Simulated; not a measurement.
# Au2In4, PBEsol: a self-consistent calculation at fixed positions

Program: an electronic-structure code (development build), plane waves with its own PAW datasets. The cell is strained, with displaced atoms. It was generated, and needn't be a real material.

## Input

Lengths are in Å, energies in eV and positions fractional. Keys for the starting density, mixing and convergence are left out.

```yaml
crystal:
  lattice:
    - [-3.020177, 6.454437, 3.167581]
    - [3.176227, 0.071197, 3.181236]
    - [3.194453, 3.287871, 0.052971]
  atoms:
    - { symbol: Au, position: [0.981904, 0.986129, 0.025632] }
    - { symbol: Au, position: [0.499848, 0.491451, 0.964139] }
    - { symbol: In, position: [0.078398, 0.34117, 0.297746] }
    - { symbol: In, position: [0.618085, 0.828016, 0.224681] }
    - { symbol: In, position: [0.430152, 0.136738, 0.729261] }
    - { symbol: In, position: [0.878911, 0.598342, 0.780234] }
kpoints:
  mp_grid: { grid: [3, 5, 5], shift: [0.0, 0.5, 0.0] }
magnetization:
  spin_polarized: false
scf:
  occupations: { method: gaussian, width: 0.0446 }
  lower_state_search: "off"
hamiltonian:
  pseudopotentials: { kind: paw }
  xc: pbesol
basis:
  ecutwfc: 420
```

## Result

- Free energy: -48115.8981 eV per cell, -8019.3164 eV per atom (its zero depends on the PAW datasets)
- Energy extrapolated to zero smearing: -48115.8970 eV per cell
- Valence electrons: 90
- k-points at the start of the run: 38
- Spin: not polarised

Electrons near each atom are the smooth valence density's integral over a sphere (radii in Å: Au 1.40, In 1.40). The spheres may overlap, only waves up to 11 Å⁻¹ are summed, and the values aren't ionic charges.

| Atom | Electrons |
|---|---|
| Au 1 | 18.12 |
| Au 2 | 18.14 |
| In 3 | 11.58 |
| In 4 | 11.70 |
| In 5 | 11.67 |
| In 6 | 11.67 |

Long-wave Fourier components of the smooth valence density, as its integral over the cell times exp(-iG·r), in electrons:

| h k l | d, Å | Re | Im |
|---|---|---|---|
| 1 0 0 | 7.253 | -0.53 | 7.36 |
| 1 0 1 | 3.895 | -1.15 | -2.59 |
| 0 1 1 | 3.859 | 2.73 | -0.44 |
| 0 1 0 | 3.804 | -2.13 | -0.73 |
| 1 1 1 | 3.748 | 18.0 | 3.49 |
| 0 0 1 | 3.665 | 26.0 | 1.14 |
| 1 -1 0 | 3.639 | 24.5 | -0.15 |
| 2 0 0 | 3.627 | 38.2 | 2.54 |
| 2 0 1 | 3.238 | -5.52 | 5.61 |
| 1 1 0 | 3.151 | -5.13 | -1.24 |
| 1 -1 -1 | 3.145 | -5.91 | 2.25 |
| 2 1 1 | 2.971 | 4.44 | 0.23 |
| 2 -1 0 | 2.888 | -0.57 | 5.97 |
| 1 0 -1 | 2.874 | -0.75 | 10.9 |

This state isn't known to be the ground state.
